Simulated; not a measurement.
# AuLi2Sb, r2SCAN: a self-consistent calculation at fixed positions

Program: an electronic-structure code (development build), plane waves with its own PAW datasets. The cell matches entry 1510216 of the Crystallography Open Database, at 0.978 times its volume per atom.

## Input

Lengths are in Å, energies in eV and positions fractional. Keys for the starting density, mixing and convergence are left out.

```yaml
crystal:
  lattice:
    - [0.0, 3.197545, 3.197545]
    - [3.197545, 0.0, 3.197545]
    - [3.197545, 3.197545, 0.0]
  atoms:
    - { symbol: Au, position: [0.75, 0.75, 0.75] }
    - { symbol: Li, position: [0.5, 0.5, 0.5] }
    - { symbol: Sb, position: [0.0, 0.0, 0.0] }
    - { symbol: Li, position: [0.25, 0.25, 0.25] }
kpoints:
  mp_grid: { grid: [5, 5, 5], shift: [0.0, 0.0, 0.0] }
magnetization:
  spin_polarized: false
scf:
  occupations: { method: fermi_dirac, width: 0.0106 }
  lower_state_search: "off"
hamiltonian:
  pseudopotentials: { kind: paw }
  xc: r2scan
basis:
  ecutwfc: 500
```

## Result

- Free energy: -20075.0837 eV per cell, -5018.7709 eV per atom (its zero depends on the PAW datasets)
- Energy extrapolated to zero smearing: -20075.0833 eV per cell
- Valence electrons: 40
- k-points at the start of the run: 10
- Spin: not polarised

Electrons near each atom are the smooth valence density's integral over a sphere (radii in Å: Au 1.40, Li 1.40, Sb 1.40). The spheres may overlap, only waves up to 11 Å⁻¹ are summed, and the values aren't ionic charges.

| Atom | Electrons |
|---|---|
| Au 1 | 18.01 |
| Li 2 | 2.76 |
| Sb 3 | 13.30 |
| Li 4 | 2.78 |

Long-wave Fourier components of the smooth valence density, as its integral over the cell times exp(-iG·r), in electrons:

| h k l | d, Å | Re | Im |
|---|---|---|---|
| 0 0 1 | 3.692 | 8.31 | 11.7 |
| 0 1 0 | 3.692 | 8.31 | 11.7 |
| 1 0 0 | 3.692 | 8.31 | 11.7 |
| 1 1 1 | 3.692 | 8.31 | -11.7 |
| 0 1 1 | 3.197 | -3.00 | 0.00 |
| 1 0 1 | 3.197 | -3.00 | 0.00 |
| 1 1 0 | 3.197 | -3.00 | 0.00 |
| 0 1 -1 | 2.261 | 18.3 | 0.00 |
| 1 0 -1 | 2.261 | 18.3 | 0.00 |
| 1 1 2 | 2.261 | 18.3 | 0.00 |
| 1 2 1 | 2.261 | 18.3 | 0.00 |
| 1 -1 0 | 2.261 | 18.3 | 0.00 |
| 2 1 1 | 2.261 | 18.3 | 0.00 |
| 0 1 2 | 1.928 | 4.11 | -5.10 |

This state isn't known to be the ground state.
